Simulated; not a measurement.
# HgBa2, a composed functional: a self-consistent calculation at fixed positions

Program: an electronic-structure code (development build), plane waves with its own PAW datasets. The cell is a known structure type with other elements put in, then strained and with its atoms displaced. It was generated, and needn't be a real material.

## Input

Lengths are in Å, energies in eV and positions fractional. Keys for the starting density, mixing and convergence are left out.

```yaml
crystal:
  lattice:
    - [-0.002541, 4.333474, -0.001279]
    - [4.336709, -0.002541, -0.004635]
    - [2.17533, 2.167742, -7.708719]
  atoms:
    - { symbol: Hg, position: [0.981212, 0.980603, 0.00383] }
    - { symbol: Ba, position: [0.364853, 0.341008, 0.264277] }
    - { symbol: Ba, position: [0.64145, 0.658279, 0.737064] }
kpoints:
  mp_grid: { grid: [4, 4, 3], shift: [0.5, 0.5, 0.0] }
magnetization:
  spin_polarized: false
scf:
  occupations: { method: fermi_dirac }
  lower_state_search: "off"
hamiltonian:
  pseudopotentials: { kind: paw }
  xc: { exchange: r2scan, correlation: pbe }
basis:
  ecutwfc: 500
```

## Result

- Free energy: -25754.7536 eV per cell, -8584.9179 eV per atom (its zero depends on the PAW datasets)
- Energy extrapolated to zero smearing: -25754.7165 eV per cell
- Valence electrons: 40
- k-points at the start of the run: 24
- Spin: not polarised

Electrons near each atom are the smooth valence density's integral over a sphere (radii in Å: Hg 1.40, Ba 1.40). The spheres may overlap, only waves up to 11 Å⁻¹ are summed, and the values aren't ionic charges.

| Atom | Electrons |
|---|---|
| Hg 1 | 18.56 |
| Ba 2 | 7.33 |
| Ba 3 | 7.33 |

Long-wave Fourier components of the smooth valence density, as its integral over the cell times exp(-iG·r), in electrons:

| h k l | d, Å | Re | Im |
|---|---|---|---|
| 0 0 1 | 7.706 | 17.2 | -0.44 |
| 0 1 1 | 4.177 | 7.10 | 1.54 |
| 1 0 1 | 4.172 | 7.99 | 1.65 |
| 0 1 0 | 4.172 | 9.62 | 1.88 |
| 1 0 0 | 4.171 | 8.56 | 1.97 |
| 0 0 2 | 3.853 | 5.30 | -0.64 |
| 0 1 2 | 3.317 | 18.8 | 0.97 |
| 1 0 2 | 3.313 | 19.5 | 0.78 |
| 1 0 -1 | 3.311 | 19.8 | 1.82 |
| 0 1 -1 | 3.310 | 20.3 | 2.01 |
| 1 -1 0 | 3.067 | 19.8 | -0.20 |
| 1 1 1 | 3.064 | 19.4 | 2.58 |
| 1 -1 -1 | 2.851 | 12.0 | 0.24 |
| 1 1 2 | 2.849 | 12.3 | 2.25 |

This state isn't known to be the ground state.
